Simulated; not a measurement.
# SnCs2I6, PBEsol: a self-consistent calculation at fixed positions

Program: an electronic-structure code (development build), plane waves with its own PAW datasets. The cell matches entry 1010053 of the Crystallography Open Database, at 1.036 times its volume per atom.

## Input

Lengths are in Å, energies in eV and positions fractional. Keys for the starting density, mixing and convergence are left out.

```yaml
crystal:
  lattice:
    - [0.0, 5.883767, 5.883767]
    - [5.883767, 0.0, 5.883767]
    - [5.883767, 5.883767, 0.0]
  atoms:
    - { symbol: Sn, position: [0.0, 0.0, 0.0] }
    - { symbol: Cs, position: [0.25, 0.25, 0.25] }
    - { symbol: Cs, position: [0.75, 0.75, 0.75] }
    - { symbol: I, position: [0.755, 0.245, 0.245] }
    - { symbol: I, position: [0.245, 0.755, 0.245] }
    - { symbol: I, position: [0.245, 0.755, 0.755] }
    - { symbol: I, position: [0.755, 0.245, 0.755] }
    - { symbol: I, position: [0.245, 0.245, 0.755] }
    - { symbol: I, position: [0.755, 0.755, 0.245] }
kpoints:
  mp_grid: { grid: [3, 3, 3], shift: [0.0, 0.0, 0.0] }
magnetization:
  spin_polarized: false
scf:
  occupations: { method: fermi_dirac, width: 0.0318 }
  lower_state_search: "off"
hamiltonian:
  pseudopotentials: { kind: paw }
  xc: pbesol
basis:
  ecutwfc: 420
```

## Result

- Free energy: -61723.2950 eV per cell, -6858.1439 eV per atom (its zero depends on the PAW datasets)
- Energy extrapolated to zero smearing: -61723.2920 eV per cell
- Valence electrons: 134
- k-points at the start of the run: 4
- Spin: not polarised

Electrons near each atom are the smooth valence density's integral over a sphere (radii in Å: Sn 1.40, Cs 1.40, I 1.40). The spheres may overlap, only waves up to 11 Å⁻¹ are summed, and the values aren't ionic charges.

| Atom | Electrons |
|---|---|
| Sn 1 | 12.09 |
| Cs 2 | 6.67 |
| Cs 3 | 6.67 |
| I 4 | 15.08 |
| I 5 | 15.08 |
| I 6 | 15.08 |
| I 7 | 15.08 |
| I 8 | 15.08 |
| I 9 | 15.08 |

Long-wave Fourier components of the smooth valence density, as its integral over the cell times exp(-iG·r), in electrons:

| h k l | d, Å | Re | Im |
|---|---|---|---|
| 1 1 1 | 6.794 | 15.1 | 0.00 |
| 0 0 1 | 6.794 | 15.1 | 0.00 |
| 0 1 0 | 6.794 | 15.1 | 0.00 |
| 1 0 0 | 6.794 | 15.1 | 0.00 |
| 0 1 1 | 5.884 | 28.0 | 0.00 |
| 1 0 1 | 5.884 | 28.0 | 0.00 |
| 1 1 0 | 5.884 | 28.0 | 0.00 |
| 1 2 1 | 4.160 | -5.68 | 0.00 |
| 2 1 1 | 4.160 | -5.68 | 0.00 |
| 0 1 -1 | 4.160 | -5.68 | 0.00 |
| 1 0 -1 | 4.160 | -5.68 | 0.00 |
| 1 1 2 | 4.160 | -5.68 | 0.00 |
| 1 -1 0 | 4.160 | -5.68 | 0.00 |
| 0 1 2 | 3.548 | 8.43 | 0.00 |

This state isn't known to be the ground state.
